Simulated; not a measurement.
# Pd4In4Eu4, a composed functional: a self-consistent calculation at fixed positions

Program: an electronic-structure code (development build), plane waves with its own PAW datasets. The cell is a slab in vacuum. It was generated, and needn't be a real material.

## Input

Lengths are in Å, energies in eV and positions fractional. Keys for the starting density, mixing and convergence are left out.

```yaml
crystal:
  lattice:
    - [7.600541, 0.0, 0.0]
    - [-0.251672, -8.560885, 0.0]
    - [0.0, 0.0, 15.913895]
  atoms:
    - { symbol: Pd, position: [0.121848, 0.043174, 0.062653] }
    - { symbol: Pd, position: [0.399818, 0.523529, 0.212698] }
    - { symbol: Pd, position: [0.598154, 0.4157, 0.077289] }
    - { symbol: Pd, position: [0.828002, 0.915049, 0.200092] }
    - { symbol: In, position: [0.299951, 0.390876, 0.073201] }
    - { symbol: In, position: [0.220329, 0.874093, 0.232013] }
    - { symbol: In, position: [0.777108, 0.078908, 0.076262] }
    - { symbol: In, position: [0.741576, 0.609466, 0.201533] }
    - { symbol: Eu, position: [0.05764, 0.650503, 0.077714] }
    - { symbol: Eu, position: [0.510812, 0.129089, 0.216919] }
    - { symbol: Eu, position: [0.519188, 0.86627, 0.077488] }
    - { symbol: Eu, position: [0.990117, 0.361075, 0.214366] }
kpoints:
  mp_grid: { grid: [3, 2, 1], shift: [0.0, 0.5, 0.0] }
magnetization:
  spin_polarized: false
scf:
  occupations: { method: fermi_dirac }
  lower_state_search: "off"
hamiltonian:
  pseudopotentials: { kind: paw }
  xc: { exchange: b88, correlation: lyp }
basis:
  ecutwfc: 420
```

## Result

- Free energy: -85528.2559 eV per cell, -7127.3547 eV per atom (its zero depends on the PAW datasets)
- Energy extrapolated to zero smearing: -85527.3340 eV per cell
- Valence electrons: 192
- k-points at the start of the run: 3
- Spin: not polarised

Electrons near each atom are the smooth valence density's integral over a sphere (radii in Å: Pd 1.40, In 1.40, Eu 1.40). The spheres may overlap, only waves up to 11 Å⁻¹ are summed, and the values aren't ionic charges.

| Atom | Electrons |
|---|---|
| Pd 1 | 17.10 |
| Pd 2 | 17.22 |
| Pd 3 | 17.36 |
| Pd 4 | 17.31 |
| In 5 | 11.79 |
| In 6 | 11.41 |
| In 7 | 11.74 |
| In 8 | 11.61 |
| Eu 9 | 14.78 |
| Eu 10 | 14.77 |
| Eu 11 | 14.85 |
| Eu 12 | 14.75 |

Long-wave Fourier components of the smooth valence density, as the integral over the cell of the density times exp(-iG·r), in electrons:

| h k l | d, Å | Re | Im |
|---|---|---|---|
| 0 0 1 | 15.914 | 106 | -133 |
| 0 1 0 | 8.561 | 1.99 | 1.85 |
| 0 0 2 | 7.957 | -25.2 | -110 |
| 1 0 0 | 7.597 | -8.26 | 2.03 |
| 0 1 1 | 7.539 | 6.78 | 0.13 |
| 0 1 -1 | 7.539 | -0.54 | -2.69 |
| 1 0 1 | 6.856 | 1.28 | 6.84 |
| 1 0 -1 | 6.856 | -8.35 | -7.01 |
| 0 1 2 | 5.828 | 7.25 | -5.25 |
| 0 1 -2 | 5.828 | 4.54 | -6.37 |
| 1 -1 0 | 5.767 | 12.8 | 1.03 |
| 1 1 0 | 5.601 | 11.4 | 15.8 |
| 1 0 2 | 5.495 | 9.55 | -2.37 |
| 1 0 -2 | 5.495 | -2.73 | -12.8 |

A later search on this cell and these settings reached a state 1.0 meV per atom lower, so the state above isn't the ground state. Spin polarisation was switched off, and a magnetic state may lie much lower.
